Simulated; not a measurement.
# Cs2ScF6Na, PBE: a self-consistent calculation at fixed positions

Program: an electronic-structure code (development build), plane waves with its own PAW datasets. The cell is a known structure type with other elements put in, at an estimated volume. It was generated, and needn't be a real material.

## Input

Lengths are in Å, energies in eV and positions fractional. Keys for the starting density, mixing and convergence are left out.

```yaml
crystal:
  lattice:
    - [0.0, 4.381397, 4.381397]
    - [4.381397, 0.0, 4.381397]
    - [4.381397, 4.381397, 0.0]
  atoms:
    - { symbol: Cs, position: [0.25, 0.25, 0.25] }
    - { symbol: Cs, position: [0.75, 0.75, 0.75] }
    - { symbol: Sc, position: [0.0, 0.0, 0.0] }
    - { symbol: F, position: [0.7658, 0.2342, 0.2342] }
    - { symbol: F, position: [0.2342, 0.7658, 0.2342] }
    - { symbol: F, position: [0.2342, 0.7658, 0.7658] }
    - { symbol: F, position: [0.7658, 0.2342, 0.7658] }
    - { symbol: F, position: [0.2342, 0.2342, 0.7658] }
    - { symbol: F, position: [0.7658, 0.7658, 0.2342] }
    - { symbol: Na, position: [0.5, 0.5, 0.5] }
kpoints:
  mp_grid: { grid: [4, 4, 4], shift: [0.0, 0.0, 0.0] }
magnetization:
  spin_polarized: false
scf:
  occupations: { method: gaussian, width: 0.1818 }
  lower_state_search: "off"
hamiltonian:
  pseudopotentials: { kind: paw }
  xc: pbe
basis:
  ecutwfc: 420
```

## Result

- Free energy: -19830.2382 eV per cell, -1983.0238 eV per atom (its zero depends on the PAW datasets)
- Energy extrapolated to zero smearing: -19830.2382 eV per cell
- Valence electrons: 80
- k-points at the start of the run: 8
- Spin: not polarised

Electrons near each atom are the smooth valence density's integral over a sphere (radii in Å: Cs 1.40, Sc 1.40, F 0.96, Na 1.40). The spheres may overlap, only waves up to 11 Å⁻¹ are summed, and the values aren't ionic charges.

| Atom | Electrons |
|---|---|
| Cs 1 | 6.72 |
| Cs 2 | 6.72 |
| Sc 3 | 10.03 |
| F 4 | 6.71 |
| F 5 | 6.71 |
| F 6 | 6.71 |
| F 7 | 6.71 |
| F 8 | 6.71 |
| F 9 | 6.71 |
| Na 10 | 8.38 |

Long-wave Fourier components of the smooth valence density, as its integral over the cell times exp(-iG·r), in electrons:

| h k l | d, Å | Re | Im |
|---|---|---|---|
| 0 0 1 | 5.059 | 4.58 | 0.00 |
| 0 1 0 | 5.059 | 4.58 | 0.00 |
| 1 0 0 | 5.059 | 4.58 | 0.00 |
| 1 1 1 | 5.059 | 4.58 | 0.00 |
| 0 1 1 | 4.381 | 18.1 | 0.00 |
| 1 0 1 | 4.381 | 18.1 | 0.00 |
| 1 1 0 | 4.381 | 18.1 | 0.00 |
| 0 1 -1 | 3.098 | 8.73 | 0.00 |
| 1 0 -1 | 3.098 | 8.73 | 0.00 |
| 1 1 2 | 3.098 | 8.73 | 0.00 |
| 1 2 1 | 3.098 | 8.73 | 0.00 |
| 1 -1 0 | 3.098 | 8.73 | 0.00 |
| 2 1 1 | 3.098 | 8.73 | 0.00 |
| 0 1 2 | 2.642 | -1.68 | 0.00 |

This state isn't known to be the ground state.
